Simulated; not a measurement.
# Ga12Y2, a composed functional: a self-consistent calculation at fixed positions

Program: an electronic-structure code (development build), plane waves with its own PAW datasets. The cell is a known structure type with other elements put in, at an estimated volume, with no exact symmetry. It was generated, and needn't be a real material.

## Input

Lengths are in Å, energies in eV and positions fractional. Keys for the starting density, mixing and convergence are left out.

```yaml
crystal:
  lattice:
    - [5.75993864, -0.09420852, -0.02957042]
    - [-0.09420852, 6.11177045, -0.01133215]
    - [-0.03753668, -0.01438463, 7.58766604]
  atoms:
    - { symbol: Ga, position: [0.989258, 0.972384, 0.168885] }
    - { symbol: Ga, position: [0.989145, 0.007374, 0.836817] }
    - { symbol: Ga, position: [0.497882, 0.500108, 0.842753] }
    - { symbol: Ga, position: [0.502113, 0.49277, 0.163146] }
    - { symbol: Ga, position: [0.688093, 0.190685, 0.34433] }
    - { symbol: Ga, position: [0.809002, 0.659101, 0.348236] }
    - { symbol: Ga, position: [0.299059, 0.809154, 0.350608] }
    - { symbol: Ga, position: [0.168315, 0.308435, 0.360017] }
    - { symbol: Ga, position: [0.690833, 0.805698, 0.637572] }
    - { symbol: Ga, position: [0.8258, 0.340782, 0.638385] }
    - { symbol: Ga, position: [0.308671, 0.178792, 0.653069] }
    - { symbol: Ga, position: [0.183746, 0.67342, 0.645802] }
    - { symbol: "Y", position: [0.002431, 0.503425, 0.999822] }
    - { symbol: "Y", position: [0.50658, 0.993219, 0.983295] }
kpoints:
  mp_grid: { grid: [3, 3, 3], shift: [0.0, 0.5, 0.5] }
magnetization:
  spin_polarized: false
scf:
  occupations: { method: methfessel_paxton, width: 0.0192 }
  lower_state_search: "off"
hamiltonian:
  pseudopotentials: { kind: paw }
  xc:
    exchange: { pbe: { weight: 1.0, kappa: 1.278, mu: 0.1016 } }
    correlation: pbesol
basis:
  ecutwfc: 420
```

## Result

- Free energy: -52367.1092 eV per cell, -3740.5078 eV per atom (its zero depends on the PAW datasets)
- Energy extrapolated to zero smearing: -52367.1091 eV per cell
- Valence electrons: 178
- k-points at the start of the run: 14
- Spin: not polarised

Electrons near each atom are the smooth valence density's integral over a sphere (radii in Å: Ga 1.40, Y 1.40). The spheres may overlap, only waves up to 11 Å⁻¹ are summed, and the values aren't ionic charges.

| Atom | Electrons |
|---|---|
| Ga 1 | 12.27 |
| Ga 2 | 12.23 |
| Ga 3 | 12.27 |
| Ga 4 | 12.30 |
| Ga 5 | 12.08 |
| Ga 6 | 12.17 |
| Ga 7 | 12.06 |
| Ga 8 | 12.05 |
| Ga 9 | 12.07 |
| Ga 10 | 12.04 |
| Ga 11 | 12.12 |
| Ga 12 | 12.07 |
| Y 13 | 8.90 |
| Y 14 | 8.86 |

Long-wave Fourier components of the smooth valence density, as its integral over the cell times exp(-iG·r), in electrons:

| h k l | d, Å | Re | Im |
|---|---|---|---|
| 0 0 1 | 7.587 | -14.5 | -0.46 |
| 0 1 0 | 6.109 | -4.85 | 1.42 |
| 1 0 0 | 5.758 | 3.53 | 1.87 |
| 0 1 -1 | 4.768 | 1.64 | 0.27 |
| 0 1 1 | 4.749 | 2.95 | 1.27 |
| 1 0 -1 | 4.609 | -5.48 | 1.61 |
| 1 0 1 | 4.564 | -0.86 | -0.27 |
| 1 -1 0 | 4.258 | 13.9 | -2.10 |
| 1 1 0 | 4.125 | 13.6 | -1.41 |
| 0 0 2 | 3.794 | -27.4 | 1.38 |
| 1 -1 -1 | 3.721 | 18.5 | -0.71 |
| 1 -1 1 | 3.706 | 13.0 | 2.06 |
| 1 1 -1 | 3.639 | 15.2 | 9.58 |
| 1 1 1 | 3.609 | 17.6 | 0.62 |

This state isn't known to be the ground state.
